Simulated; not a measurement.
# S2Au4, r2SCAN: a self-consistent calculation at fixed positions

Program: an electronic-structure code (development build), plane waves with its own PAW datasets. The cell is a slab in vacuum. It was generated, and needn't be a real material.

## Input

Lengths are in Å, energies in eV and positions fractional. Keys for the starting density, mixing and convergence are left out.

```yaml
crystal:
  lattice:
    - [5.01001, 0.0, 0.0]
    - [-0.005637, 5.009193, 0.0]
    - [0.0, 0.0, 14.733831]
  atoms:
    - { symbol: S, position: [0.991252, 0.00593, 0.041014] }
    - { symbol: S, position: [0.502176, 0.502179, 0.209285] }
    - { symbol: Au, position: [0.252291, 0.244129, 0.127869] }
    - { symbol: Au, position: [0.758635, 0.244346, 0.299121] }
    - { symbol: Au, position: [0.255771, 0.756066, 0.290101] }
    - { symbol: Au, position: [0.758044, 0.747074, 0.128879] }
kpoints:
  mp_grid: { grid: [4, 4, 1], shift: [0.5, 0.5, 0.0] }
magnetization:
  spin_polarized: false
scf:
  occupations: { method: fermi_dirac }
  lower_state_search: "off"
hamiltonian:
  pseudopotentials: { kind: paw }
  xc: r2scan
basis:
  ecutwfc: 500
```

## Result

- Free energy: -54461.7645 eV per cell, -9076.9608 eV per atom (its zero depends on the PAW datasets)
- Energy extrapolated to zero smearing: -54461.7217 eV per cell
- Valence electrons: 88
- k-points at the start of the run: 8
- Spin: not polarised

Electrons near each atom are the smooth valence density's integral over a sphere (radii in Å: S 1.32, Au 1.40). The spheres may overlap, only waves up to 11 Å⁻¹ are summed, and the values aren't ionic charges.

| Atom | Electrons |
|---|---|
| S 1 | 5.60 |
| S 2 | 6.25 |
| Au 3 | 18.13 |
| Au 4 | 17.77 |
| Au 5 | 17.87 |
| Au 6 | 18.18 |

Long-wave Fourier components of the smooth valence density, as its integral over the cell times exp(-iG·r), in electrons:

| h k l | d, Å | Re | Im |
|---|---|---|---|
| 0 0 1 | 14.734 | 22.6 | -69.5 |
| 0 0 2 | 7.367 | -30.8 | -21.4 |
| 1 0 0 | 5.010 | 0.87 | 0.30 |
| 0 1 0 | 5.009 | 1.48 | -0.12 |
| 0 0 3 | 4.911 | -0.13 | 0.31 |
| 1 0 1 | 4.743 | 3.40 | 1.70 |
| 1 0 -1 | 4.743 | 3.52 | -3.07 |
| 0 1 1 | 4.743 | 3.39 | 2.39 |
| 0 1 -1 | 4.743 | 2.78 | -1.11 |
| 1 0 2 | 4.143 | 5.16 | 0.32 |
| 1 0 -2 | 4.143 | 7.76 | 1.33 |
| 0 1 2 | 4.142 | 7.12 | -1.10 |
| 0 1 -2 | 4.142 | 4.41 | -1.32 |
| 0 0 4 | 3.683 | -11.7 | -22.1 |

This state isn't known to be the ground state.
